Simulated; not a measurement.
# Au2ZnIn, a composed functional: a self-consistent calculation at fixed positions

Program: an electronic-structure code (development build), plane waves with its own PAW datasets. The cell is a known structure type with other elements put in, then strained and with its atoms displaced. It was generated, and needn't be a real material.

## Input

Lengths are in Å, energies in eV and positions fractional. Keys for the starting density, mixing and convergence are left out.

```yaml
crystal:
  lattice:
    - [0.003457, 3.417411, 3.446849]
    - [3.438182, 0.006085, 3.444221]
    - [3.43134, 3.407941, 0.012927]
  atoms:
    - { symbol: Au, position: [0.173467, 0.304345, 0.178712] }
    - { symbol: Au, position: [0.83489, 0.812523, 0.699393] }
    - { symbol: Zn, position: [0.418926, 0.522013, 0.618208] }
    - { symbol: In, position: [0.875206, 0.037331, 0.05989] }
kpoints:
  mp_grid: { grid: [5, 5, 5], shift: [0.5, 0.0, 0.5] }
magnetization:
  spin_polarized: false
scf:
  occupations: { method: fermi_dirac }
  lower_state_search: "off"
hamiltonian:
  pseudopotentials: { kind: paw }
  xc: { exchange: r2scan, correlation: pbe }
basis:
  ecutwfc: 500
```

## Result

- Free energy: -35259.2423 eV per cell, -8814.8106 eV per atom (its zero depends on the PAW datasets)
- Energy extrapolated to zero smearing: -35259.2209 eV per cell
- Valence electrons: 63
- k-points at the start of the run: 63
- Spin: not polarised

Electrons near each atom are the smooth valence density's integral over a sphere (radii in Å: Au 1.40, Zn 1.40, In 1.40). The spheres may overlap, only waves up to 11 Å⁻¹ are summed, and the values aren't ionic charges.

| Atom | Electrons |
|---|---|
| Au 1 | 18.00 |
| Au 2 | 17.99 |
| Zn 3 | 11.49 |
| In 4 | 11.52 |

Long-wave Fourier components of the smooth valence density, as its integral over the cell times exp(-iG·r), in electrons:

| h k l | d, Å | Re | Im |
|---|---|---|---|
| 1 1 1 | 3.966 | -15.9 | 5.24 |
| 1 0 0 | 3.961 | 12.0 | 1.44 |
| 0 1 0 | 3.957 | 0.16 | -1.10 |
| 0 0 1 | 3.946 | 3.26 | 3.78 |
| 1 1 0 | 3.439 | -5.23 | 16.4 |
| 0 1 1 | 3.433 | -13.4 | -12.2 |
| 1 0 1 | 3.410 | -4.09 | -6.41 |
| 1 2 1 | 2.433 | 26.7 | -9.62 |
| 2 1 1 | 2.427 | 19.2 | 5.67 |
| 1 0 -1 | 2.426 | 20.1 | 5.81 |
| 1 -1 0 | 2.420 | 24.6 | 15.1 |
| 1 1 2 | 2.418 | 22.7 | -2.49 |
| 0 1 -1 | 2.416 | 25.6 | -7.64 |
| 2 2 1 | 2.076 | 9.59 | -2.08 |

This state isn't known to be the ground state.
